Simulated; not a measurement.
# Ba2F4, PBE: a self-consistent calculation at fixed positions

Program: an electronic-structure code (development build), plane waves with its own PAW datasets. The cell is a slab in vacuum. It was generated, and needn't be a real material.

## Input

Lengths are in Å, energies in eV and positions fractional. Keys for the starting density, mixing and convergence are left out.

```yaml
crystal:
  lattice:
    - [4.341863, 0.0, 0.0]
    - [1.954034, -3.663887, 0.0]
    - [0.0, 0.0, 16.20908]
  atoms:
    - { symbol: Ba, position: [0.125997, 0.184562, 0.106952] }
    - { symbol: Ba, position: [0.486928, 0.507056, 0.323018] }
    - { symbol: F, position: [0.51977, 0.451717, 0.168203] }
    - { symbol: F, position: [0.858074, 0.841982, 0.375025] }
    - { symbol: F, position: [0.801241, 0.838943, 0.069528] }
    - { symbol: F, position: [0.139243, 0.181321, 0.269596] }
kpoints:
  mp_grid: { grid: [5, 5, 1], shift: [0.5, 0.5, 0.0] }
magnetization:
  spin_polarized: false
scf:
  occupations: { method: fermi_dirac }
  lower_state_search: "off"
hamiltonian:
  pseudopotentials: { kind: paw }
  xc: pbe
basis:
  ecutwfc: 420
```

## Result

- Free energy: -15143.9536 eV per cell, -2523.9923 eV per atom (its zero depends on the PAW datasets)
- Energy extrapolated to zero smearing: -15143.9536 eV per cell
- Valence electrons: 48
- k-points at the start of the run: 13
- Spin: not polarised

Electrons near each atom are the smooth valence density's integral over a sphere (radii in Å: Ba 1.40, F 0.96). The spheres may overlap, only waves up to 11 Å⁻¹ are summed, and the values aren't ionic charges.

| Atom | Electrons |
|---|---|
| Ba 1 | 7.41 |
| Ba 2 | 7.40 |
| F 3 | 6.72 |
| F 4 | 6.70 |
| F 5 | 6.71 |
| F 6 | 6.72 |

Long-wave Fourier components of the smooth valence density, as its integral over the cell times exp(-iG·r), in electrons:

| h k l | d, Å | Re | Im |
|---|---|---|---|
| 0 0 1 | 16.209 | 7.15 | -35.4 |
| 0 0 2 | 8.104 | -9.03 | -4.12 |
| 0 0 3 | 5.403 | 5.93 | -9.64 |
| 0 0 4 | 4.052 | -11.0 | -11.2 |
| 1 0 0 | 3.831 | 2.24 | 2.82 |
| 1 0 1 | 3.728 | -0.35 | 0.39 |
| 1 0 -1 | 3.728 | 0.99 | 0.26 |
| 0 1 0 | 3.664 | 0.51 | -1.15 |
| 1 1 0 | 3.638 | 0.54 | 1.94 |
| 0 1 1 | 3.574 | -2.81 | -0.75 |
| 0 1 -1 | 3.574 | 4.59 | -4.32 |
| 1 1 1 | 3.549 | -3.19 | -4.72 |
| 1 1 -1 | 3.549 | -1.35 | 0.66 |
| 1 0 2 | 3.464 | 2.60 | 9.12 |

This state isn't known to be the ground state.
